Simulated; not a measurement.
# FeAs2, r2SCAN: a self-consistent calculation at fixed positions

Program: an electronic-structure code (development build), plane waves with its own PAW datasets. The cell is a known structure type with other elements put in, at an estimated volume. It was generated, and needn't be a real material.

## Input

Lengths are in Å, energies in eV and positions fractional. Keys for the starting density, mixing and convergence are left out.

```yaml
crystal:
  lattice:
    - [2.935333, 0.0, 0.0]
    - [0.0, 2.935333, 0.0]
    - [0.0, 0.0, 5.608192]
  atoms:
    - { symbol: Fe, position: [0.0, 0.0, 0.0] }
    - { symbol: As, position: [0.5, 0.5, 0.27] }
    - { symbol: As, position: [0.5, 0.5, 0.73] }
kpoints:
  mp_grid: { grid: [6, 6, 3], shift: [0.0, 0.0, 0.0] }
magnetization:
  spin_polarized: false
scf:
  occupations: { method: fermi_dirac }
  lower_state_search: "off"
hamiltonian:
  pseudopotentials: { kind: paw }
  xc: r2scan
basis:
  ecutwfc: 500
```

## Result

- Free energy: -14213.7591 eV per cell, -4737.9197 eV per atom (its zero depends on the PAW datasets)
- Energy extrapolated to zero smearing: -14213.7041 eV per cell
- Valence electrons: 46
- k-points at the start of the run: 20
- Spin: not polarised

Electrons near each atom are the smooth valence density's integral over a sphere (radii in Å: Fe 1.40, As 1.40). The spheres may overlap, only waves up to 11 Å⁻¹ are summed, and the values aren't ionic charges.

| Atom | Electrons |
|---|---|
| Fe 1 | 15.90 |
| As 2 | 14.12 |
| As 3 | 14.12 |

Long-wave Fourier components of the smooth valence density, as its integral over the cell times exp(-iG·r), in electrons:

| h k l | d, Å | Re | Im |
|---|---|---|---|
| 0 0 1 | 5.608 | 11.1 | 0.00 |
| 0 1 0 | 2.935 | -8.40 | 0.00 |
| 1 0 0 | 2.935 | -8.40 | 0.00 |
| 0 0 2 | 2.804 | -7.57 | 0.00 |
| 0 1 1 | 2.601 | 12.8 | 0.00 |
| 0 1 -1 | 2.601 | 12.8 | 0.00 |
| 1 0 1 | 2.601 | 12.8 | 0.00 |
| 1 0 -1 | 2.601 | 12.8 | 0.00 |
| 1 1 0 | 2.076 | 23.6 | 0.00 |
| 1 -1 0 | 2.076 | 23.6 | 0.00 |
| 0 1 2 | 2.028 | 22.5 | 0.00 |
| 0 1 -2 | 2.028 | 22.5 | 0.00 |
| 1 0 2 | 2.028 | 22.5 | 0.00 |
| 1 0 -2 | 2.028 | 22.5 | 0.00 |

This state isn't known to be the ground state.
